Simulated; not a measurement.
# Zn8Sb8, r2SCAN: a self-consistent calculation at fixed positions

Program: an electronic-structure code (development build), plane waves with its own PAW datasets. The cell is strained, with displaced atoms. It was generated, and needn't be a real material.

## Input

Lengths are in Å, energies in eV and positions fractional. Keys for the starting density, mixing and convergence are left out.

```yaml
crystal:
  lattice:
    - [6.394801, 0.033871, 0.139834]
    - [0.042167, 7.814392, -0.197816]
    - [0.182495, -0.207373, 8.235008]
  atoms:
    - { symbol: Zn, position: [0.449549, 0.150648, 0.854952] }
    - { symbol: Zn, position: [0.05586, 0.874251, 0.362275] }
    - { symbol: Zn, position: [0.939039, 0.411223, 0.114683] }
    - { symbol: Zn, position: [0.607674, 0.63169, 0.633158] }
    - { symbol: Zn, position: [0.555431, 0.883228, 0.126025] }
    - { symbol: Zn, position: [0.991175, 0.152445, 0.628347] }
    - { symbol: Zn, position: [0.061388, 0.618323, 0.881739] }
    - { symbol: Zn, position: [0.471418, 0.337746, 0.383811] }
    - { symbol: Sb, position: [0.123894, 0.071029, 0.111884] }
    - { symbol: Sb, position: [0.34262, 0.891247, 0.641995] }
    - { symbol: Sb, position: [0.671354, 0.390955, 0.892666] }
    - { symbol: Sb, position: [0.898608, 0.58629, 0.402093] }
    - { symbol: Sb, position: [0.882852, 0.888735, 0.872826] }
    - { symbol: Sb, position: [0.679503, 0.05744, 0.369657] }
    - { symbol: Sb, position: [0.381744, 0.560566, 0.122635] }
    - { symbol: Sb, position: [0.116419, 0.432983, 0.603372] }
kpoints:
  mp_grid: { grid: [3, 3, 3], shift: [0.5, 0.0, 0.5] }
magnetization:
  spin_polarized: false
scf:
  occupations: { method: fermi_dirac }
  lower_state_search: "off"
hamiltonian:
  pseudopotentials: { kind: paw }
  xc: r2scan
basis:
  ecutwfc: 500
```

## Result

- Free energy: -78596.0786 eV per cell, -4912.2549 eV per atom (its zero depends on the PAW datasets)
- Energy extrapolated to zero smearing: -78596.0607 eV per cell
- Valence electrons: 216
- k-points at the start of the run: 14
- Spin: not polarised

Electrons near each atom are the smooth valence density's integral over a sphere (radii in Å: Zn 1.40, Sb 1.40). The spheres may overlap, only waves up to 11 Å⁻¹ are summed, and the values aren't ionic charges.

| Atom | Electrons |
|---|---|
| Zn 1 | 11.20 |
| Zn 2 | 11.22 |
| Zn 3 | 11.21 |
| Zn 4 | 11.11 |
| Zn 5 | 11.14 |
| Zn 6 | 11.18 |
| Zn 7 | 11.32 |
| Zn 8 | 11.04 |
| Sb 9 | 13.09 |
| Sb 10 | 13.05 |
| Sb 11 | 13.25 |
| Sb 12 | 13.33 |
| Sb 13 | 13.14 |
| Sb 14 | 13.16 |
| Sb 15 | 13.06 |
| Sb 16 | 13.34 |

Long-wave Fourier components of the smooth valence density, as its integral over the cell times exp(-iG·r), in electrons:

| h k l | d, Å | Re | Im |
|---|---|---|---|
| 0 0 1 | 8.221 | 1.04 | 2.48 |
| 0 1 0 | 7.806 | -3.22 | 2.18 |
| 1 0 0 | 6.390 | 12.1 | 4.22 |
| 0 1 -1 | 5.810 | 0.08 | 1.97 |
| 0 1 1 | 5.522 | -0.37 | -4.16 |
| 1 0 1 | 5.157 | -2.20 | 2.68 |
| 1 1 0 | 4.975 | -3.35 | 1.66 |
| 1 0 -1 | 4.940 | -6.71 | -1.52 |
| 1 -1 0 | 4.915 | -4.27 | -9.05 |
| 1 -1 1 | 4.347 | 6.19 | -4.92 |
| 1 1 1 | 4.260 | 13.8 | -3.16 |
| 1 1 -1 | 4.252 | -3.10 | 4.37 |
| 0 0 2 | 4.111 | 5.59 | -0.50 |
| 1 -1 -1 | 4.101 | -5.46 | -1.45 |

This state isn't known to be the ground state.
